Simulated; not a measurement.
# Ga2Ge2Li2, revPBE with spin-orbit coupling: a self-consistent calculation at fixed positions

Program: an electronic-structure code (development build), plane waves with its own PAW datasets. The cell is a crystal's, with a point defect. It was generated, and needn't be a real material.

## Input

Lengths are in Å, energies in eV and positions fractional. Keys for the starting density, mixing and convergence are left out.

```yaml
crystal:
  lattice:
    - [4.231187, 0.024119, 0.010189]
    - [-2.094706, 3.551711, -0.005723]
    - [0.016554, -0.001179, 6.891636]
  atoms:
    - { symbol: Ga, position: [0.346448, 0.67199, 0.054191] }
    - { symbol: Ge, position: [0.70325, 0.34043, 0.560505] }
    - { symbol: Ga, position: [0.333988, 0.669275, 0.437796] }
    - { symbol: Ge, position: [0.669089, 0.324814, 0.951624] }
    - { symbol: Li, position: [0.004771, 0.99238, 0.246755] }
    - { symbol: Li, position: [0.987411, 0.99499, 0.737492] }
kpoints:
  mp_grid: { grid: [5, 5, 3], shift: [0.5, 0.5, 0.0] }
magnetization:
  noncollinear: true
  spin_orbit: true
scf:
  occupations: { method: fermi_dirac }
hamiltonian:
  pseudopotentials: { kind: paw_fr }
  xc: revpbe
basis:
  ecutwfc: 420
```

## Result

- Free energy: -16584.2844 eV per cell, -2764.0474 eV per atom (its zero depends on the PAW datasets)
- Energy extrapolated to zero smearing: -16584.2722 eV per cell
- Valence electrons: 60
- k-points at the start of the run: 38
- Spin: spinor wavefunctions, with every site's spin moment under 0.01 μB

Electrons near each atom are the smooth valence density's integral over a sphere (radii in Å: Ga 1.40, Ge 1.40, Li 1.40). The spheres may overlap, only waves up to 11 Å⁻¹ are summed, and the values aren't ionic charges.

| Atom | Electrons |
|---|---|
| Ga 1 | 12.25 |
| Ge 2 | 13.07 |
| Ga 3 | 12.19 |
| Ge 4 | 13.09 |
| Li 5 | 2.70 |
| Li 6 | 2.73 |

Long-wave Fourier components of the smooth valence density, as the integral over the cell of the density times exp(-iG·r), in electrons:

| h k l | d, Å | Re | Im |
|---|---|---|---|
| 0 0 1 | 6.892 | 0.37 | 0.07 |
| 1 0 0 | 3.657 | -15.1 | 2.86 |
| 1 -1 0 | 3.620 | -18.6 | 0.46 |
| 0 1 0 | 3.564 | -16.0 | -0.80 |
| 0 0 2 | 3.446 | 26.7 | -0.92 |
| 1 0 1 | 3.236 | -14.9 | 0.72 |
| 1 0 -1 | 3.225 | 9.41 | -1.43 |
| 1 -1 1 | 3.210 | 12.0 | -1.29 |
| 1 -1 -1 | 3.199 | -9.98 | 0.35 |
| 0 1 -1 | 3.166 | -11.1 | -0.34 |
| 0 1 1 | 3.165 | 12.3 | -0.59 |
| 1 0 2 | 2.513 | -12.9 | 0.95 |
| 1 0 -2 | 2.503 | -17.2 | 2.92 |
| 1 -1 2 | 2.501 | -17.9 | 0.18 |

This state isn't known to be the ground state.
